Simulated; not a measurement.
# AgHN2, a composed functional: a self-consistent calculation at fixed positions

Program: an electronic-structure code (development build), plane waves with its own PAW datasets. The cell is a known structure type with other elements put in, at an estimated volume. It was generated, and needn't be a real material.

## Input

Lengths are in Å, energies in eV and positions fractional. Keys for the starting density, mixing and convergence are left out.

```yaml
crystal:
  lattice:
    - [3.354671, 0.0, 0.0]
    - [-1.677336, 2.905235, 0.0]
    - [0.0, -1.93682, 4.608607]
  atoms:
    - { symbol: Ag, position: [0.0, 0.0, 0.0] }
    - { symbol: H, position: [0.5, 0.0, 0.5] }
    - { symbol: "N", position: [0.4175, 0.835, 0.2525] }
    - { symbol: "N", position: [0.5825, 0.165, 0.7475] }
kpoints:
  mp_grid: { grid: [4, 4, 3], shift: [0, 0, 0] }
magnetization:
  spin_polarized: false
scf:
  occupations: { method: fermi_dirac, width: 0.0707 }
hamiltonian:
  pseudopotentials: { kind: paw }
  xc:
    exchange: pbe
    correlation: pbe
    exx: { coeff: 0.253, omega: 0.262 }
basis:
  ecutwfc: 420
```

## Result

The hybrid ran on the mesh above. Its free energy and density were then corrected to a 6×7×4 mesh, by adding the change that a PBE run showed between the two meshes.

- Free energy: -8369.7307 eV per cell, -2092.4327 eV per atom (its zero depends on the PAW datasets)
- Valence electrons: 30
- k-points at the start of the run: 17
- Spin: not polarised

Electrons near each atom are the smooth valence density's integral over a sphere (radii in Å: Ag 1.40, H 0.66, N 1.02). The spheres may overlap, only waves up to 11 Å⁻¹ are summed, and the values aren't ionic charges.

| Atom | Electrons |
|---|---|
| Ag 1 | 18.10 |
| H 2 | 1.02 |
| N 3 | 4.65 |
| N 4 | 4.65 |

Long-wave Fourier components of the smooth valence density, as its integral over the cell times exp(-iG·r), in electrons:

| h k l | d, Å | Re | Im |
|---|---|---|---|
| 0 0 1 | 4.609 | 14.7 | 0.00 |
| 0 1 -1 | 2.843 | 6.02 | 0.00 |
| 1 -1 0 | 2.843 | 6.03 | 0.00 |
| 1 0 0 | 2.843 | 6.03 | 0.00 |
| 0 1 0 | 2.678 | 15.0 | 0.00 |
| 1 0 -1 | 2.678 | 15.0 | 0.00 |
| 1 -1 1 | 2.678 | 15.0 | 0.00 |
| 0 0 2 | 2.304 | 5.29 | 0.00 |
| 0 1 -2 | 2.224 | 7.68 | 0.00 |
| 1 0 1 | 2.224 | 7.68 | 0.00 |
| 1 -1 -1 | 2.224 | 7.68 | 0.00 |
| 0 1 1 | 2.003 | 11.4 | 0.00 |
| 1 0 -2 | 2.003 | 11.3 | 0.00 |
| 1 -1 2 | 2.003 | 11.3 | 0.00 |

This state isn't known to be the ground state.
